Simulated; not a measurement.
# F14I2, r2SCAN: a self-consistent calculation at fixed positions

Program: an electronic-structure code (development build), plane waves with its own PAW datasets. The cell is strained, with displaced atoms. It was generated, and needn't be a real material.

## Input

Lengths are in Å, energies in eV and positions fractional. Keys for the starting density, mixing and convergence are left out.

```yaml
crystal:
  lattice:
    - [-8.412575, -0.052357, -0.00585]
    - [-0.024513, -4.29919, 2.958773]
    - [0.028622, 4.333221, 3.007935]
  atoms:
    - { symbol: F, position: [0.927697, 0.165408, 0.330114] }
    - { symbol: F, position: [0.069795, 0.347453, 0.166614] }
    - { symbol: F, position: [0.568678, 0.656979, 0.829927] }
    - { symbol: F, position: [0.426862, 0.853638, 0.677517] }
    - { symbol: I, position: [0.002387, 0.987525, 0.003189] }
    - { symbol: I, position: [0.508909, 0.48982, 0.507863] }
    - { symbol: F, position: [0.163575, 0.929396, 0.159808] }
    - { symbol: F, position: [0.841351, 0.168826, 0.922788] }
    - { symbol: F, position: [0.33485, 0.412661, 0.662352] }
    - { symbol: F, position: [0.65675, 0.673849, 0.404146] }
    - { symbol: F, position: [0.997104, 0.300171, 0.285189] }
    - { symbol: F, position: [0.501234, 0.808173, 0.807448] }
    - { symbol: F, position: [0.885472, 0.927724, 0.254287] }
    - { symbol: F, position: [0.128652, 0.26847, 0.935109] }
    - { symbol: F, position: [0.616304, 0.440685, 0.750318] }
    - { symbol: F, position: [0.377804, 0.757714, 0.423033] }
kpoints:
  mp_grid: { grid: [2, 4, 4], shift: [0.0, 0.5, 0.5] }
magnetization:
  spin_polarized: false
scf:
  occupations: { method: gaussian, width: 0.0248 }
  lower_state_search: "off"
hamiltonian:
  pseudopotentials: { kind: paw }
  xc: r2scan
basis:
  ecutwfc: 500
```

## Result

- Free energy: -26224.5347 eV per cell, -1639.0334 eV per atom (its zero depends on the PAW datasets)
- Energy extrapolated to zero smearing: -26224.5347 eV per cell
- Valence electrons: 132
- k-points at the start of the run: 16
- Spin: not polarised

Electrons near each atom are the smooth valence density's integral over a sphere (radii in Å: F 0.96, I 1.40). The spheres may overlap, only waves up to 11 Å⁻¹ are summed, and the values aren't ionic charges.

| Atom | Electrons |
|---|---|
| F 1 | 9.50 |
| F 2 | 9.56 |
| F 3 | 10.00 |
| F 4 | 9.01 |
| I 5 | 18.64 |
| I 6 | 18.68 |
| F 7 | 7.00 |
| F 8 | 6.91 |
| F 9 | 6.87 |
| F 10 | 6.89 |
| F 11 | 10.75 |
| F 12 | 10.39 |
| F 13 | 7.62 |
| F 14 | 7.42 |
| F 15 | 8.10 |
| F 16 | 7.25 |

Long-wave Fourier components of the smooth valence density, as its integral over the cell times exp(-iG·r), in electrons:

| h k l | d, Å | Re | Im |
|---|---|---|---|
| 1 0 0 | 8.412 | -0.13 | -0.34 |
| 0 0 1 | 4.934 | 1.61 | -0.76 |
| 0 1 0 | 4.882 | 0.07 | -0.22 |
| 0 1 -1 | 4.316 | 36.6 | 2.01 |
| 1 0 -1 | 4.271 | 37.8 | 36.9 |
| 1 0 1 | 4.241 | 39.2 | -39.1 |
| 1 1 0 | 4.233 | 35.8 | -35.9 |
| 1 -1 0 | 4.212 | 37.0 | 34.1 |
| 2 0 0 | 4.206 | 42.0 | -1.25 |
| 1 1 -1 | 3.859 | -2.44 | -0.03 |
| 1 -1 1 | 3.821 | 3.68 | 1.77 |
| 2 0 -1 | 3.214 | -1.75 | -13.9 |
| 2 1 0 | 3.196 | -1.60 | 18.1 |
| 2 0 1 | 3.188 | 2.71 | -13.9 |

This state isn't known to be the ground state.
